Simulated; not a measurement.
# B2Tb, r2SCAN: a self-consistent calculation at fixed positions

Program: an electronic-structure code (development build), plane waves with its own PAW datasets. The cell is strained, with displaced atoms. It was generated, and needn't be a real material.

## Input

Lengths are in Å, energies in eV and positions fractional. Keys for the starting density, mixing and convergence are left out.

```yaml
crystal:
  lattice:
    - [3.334907, 0.001081, 0.025839]
    - [-1.666518, 2.856439, 0.003957]
    - [0.030484, 0.022991, 3.862757]
  atoms:
    - { symbol: B, position: [0.333486, 0.650431, 0.533701] }
    - { symbol: B, position: [0.645733, 0.323203, 0.495418] }
    - { symbol: Tb, position: [0.981126, 0.972324, 0.983962] }
kpoints:
  mp_grid: { grid: [6, 6, 5], shift: [0.0, 0.5, 0.5] }
magnetization:
  spin_polarized: false
scf:
  occupations: { method: fermi_dirac, width: 0.079 }
  lower_state_search: standard
hamiltonian:
  pseudopotentials: { kind: paw }
  xc: r2scan
basis:
  ecutwfc: 500
```

## Result

- Free energy: -10265.7649 eV per cell, -3421.9216 eV per atom (its zero depends on the PAW datasets)
- Energy extrapolated to zero smearing: -10265.7456 eV per cell
- Valence electrons: 25
- k-points at the start of the run: 90
- Spin: not polarised

Electrons near each atom are the smooth valence density's integral over a sphere (radii in Å: B 1.15, Tb 1.40). The spheres may overlap, only waves up to 11 Å⁻¹ are summed, and the values aren't ionic charges.

| Atom | Electrons |
|---|---|
| B 1 | 2.95 |
| B 2 | 2.93 |
| Tb 3 | 17.02 |

Long-wave Fourier components of the smooth valence density, as the integral over the cell of the density times exp(-iG·r), in electrons:

| h k l | d, Å | Re | Im |
|---|---|---|---|
| 0 0 1 | 3.862 | 9.84 | 1.77 |
| 1 0 0 | 2.881 | 9.60 | 1.23 |
| 1 -1 0 | 2.879 | 10.0 | -0.60 |
| 0 1 0 | 2.857 | 9.58 | 1.81 |
| 1 0 1 | 2.331 | 10.1 | 1.95 |
| 1 -1 1 | 2.317 | 9.59 | 0.34 |
| 0 1 1 | 2.310 | 9.40 | 2.44 |
| 1 -1 -1 | 2.300 | 9.79 | -1.32 |
| 1 0 -1 | 2.288 | 9.67 | 0.29 |
| 0 1 -1 | 2.284 | 9.93 | 0.84 |
| 0 0 2 | 1.931 | 7.72 | 1.30 |
| 2 -1 0 | 1.667 | 5.91 | 0.37 |
| 1 1 0 | 1.654 | 5.61 | 1.64 |
| 1 -2 0 | 1.653 | 5.64 | -1.29 |

This state isn't known to be the ground state. Spin polarisation was switched off, and a magnetic state may lie much lower.
